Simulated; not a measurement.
# S2Cu2F8, r2SCAN: a self-consistent calculation at fixed positions

Program: an electronic-structure code (development build), plane waves with its own PAW datasets. The cell is a known structure type with other elements put in, at an estimated volume. It was generated, and needn't be a real material.

## Input

Lengths are in Å, energies in eV and positions fractional. Keys for the starting density, mixing and convergence are left out.

```yaml
crystal:
  lattice:
    - [0.0, 5.229501, 0.0]
    - [5.229501, 0.0, 0.0]
    - [2.61475, 2.61475, -5.018453]
  atoms:
    - { symbol: S, position: [0.25, 0.25, 0.5] }
    - { symbol: S, position: [0.75, 0.75, 0.5] }
    - { symbol: Cu, position: [0.5, 0.0, 0.0] }
    - { symbol: Cu, position: [0.0, 0.5, 0.0] }
    - { symbol: F, position: [0.8038, 0.3038, 0.7438] }
    - { symbol: F, position: [0.3038, 0.4524, 0.7438] }
    - { symbol: F, position: [0.4524, 0.9524, 0.7438] }
    - { symbol: F, position: [0.9524, 0.8038, 0.7438] }
    - { symbol: F, position: [0.6962, 0.5476, 0.2562] }
    - { symbol: F, position: [0.1962, 0.6962, 0.2562] }
    - { symbol: F, position: [0.0476, 0.1962, 0.2562] }
    - { symbol: F, position: [0.5476, 0.0476, 0.2562] }
kpoints:
  mp_grid: { grid: [4, 4, 4], shift: [0.0, 0.0, 0.0] }
magnetization:
  spin_polarized: false
scf:
  occupations: { method: cold, width: 0.0418 }
  lower_state_search: "off"
hamiltonian:
  pseudopotentials: { kind: paw }
  xc: r2scan
basis:
  ecutwfc: 500
```

## Result

- Free energy: -21538.4895 eV per cell, -1794.8741 eV per atom (its zero depends on the PAW datasets)
- Energy extrapolated to zero smearing: -21538.4889 eV per cell
- Valence electrons: 106
- k-points at the start of the run: 13
- Spin: not polarised

Electrons near each atom are the smooth valence density's integral over a sphere (radii in Å: S 1.32, Cu 1.40, F 0.96). The spheres may overlap, only waves up to 11 Å⁻¹ are summed, and the values aren't ionic charges.

| Atom | Electrons |
|---|---|
| S 1 | 4.65 |
| S 2 | 4.65 |
| Cu 3 | 19.60 |
| Cu 4 | 19.60 |
| F 5 | 6.69 |
| F 6 | 6.69 |
| F 7 | 6.69 |
| F 8 | 6.69 |
| F 9 | 6.69 |
| F 10 | 6.69 |
| F 11 | 6.69 |
| F 12 | 6.69 |

Long-wave Fourier components of the smooth valence density, as its integral over the cell times exp(-iG·r), in electrons:

| h k l | d, Å | Re | Im |
|---|---|---|---|
| 0 0 1 | 5.019 | 23.4 | 0.00 |
| 1 1 1 | 3.698 | -34.5 | 0.00 |
| 1 -1 0 | 3.698 | -34.5 | 0.00 |
| 1 1 0 | 2.977 | -33.0 | 0.00 |
| 1 1 2 | 2.977 | -33.0 | 0.00 |
| 1 -1 1 | 2.977 | -33.0 | 0.00 |
| 1 -1 -1 | 2.977 | -33.0 | 0.00 |
| 0 2 1 | 2.615 | 6.92 | 0.00 |
| 2 0 1 | 2.615 | 6.92 | 0.00 |
| 0 0 2 | 2.509 | -9.36 | 0.00 |
| 0 2 2 | 2.319 | 23.4 | 0.00 |
| 2 0 2 | 2.319 | 23.4 | 0.00 |
| 0 2 0 | 2.319 | 23.4 | 0.00 |
| 2 0 0 | 2.319 | 23.4 | 0.00 |

This state isn't known to be the ground state.
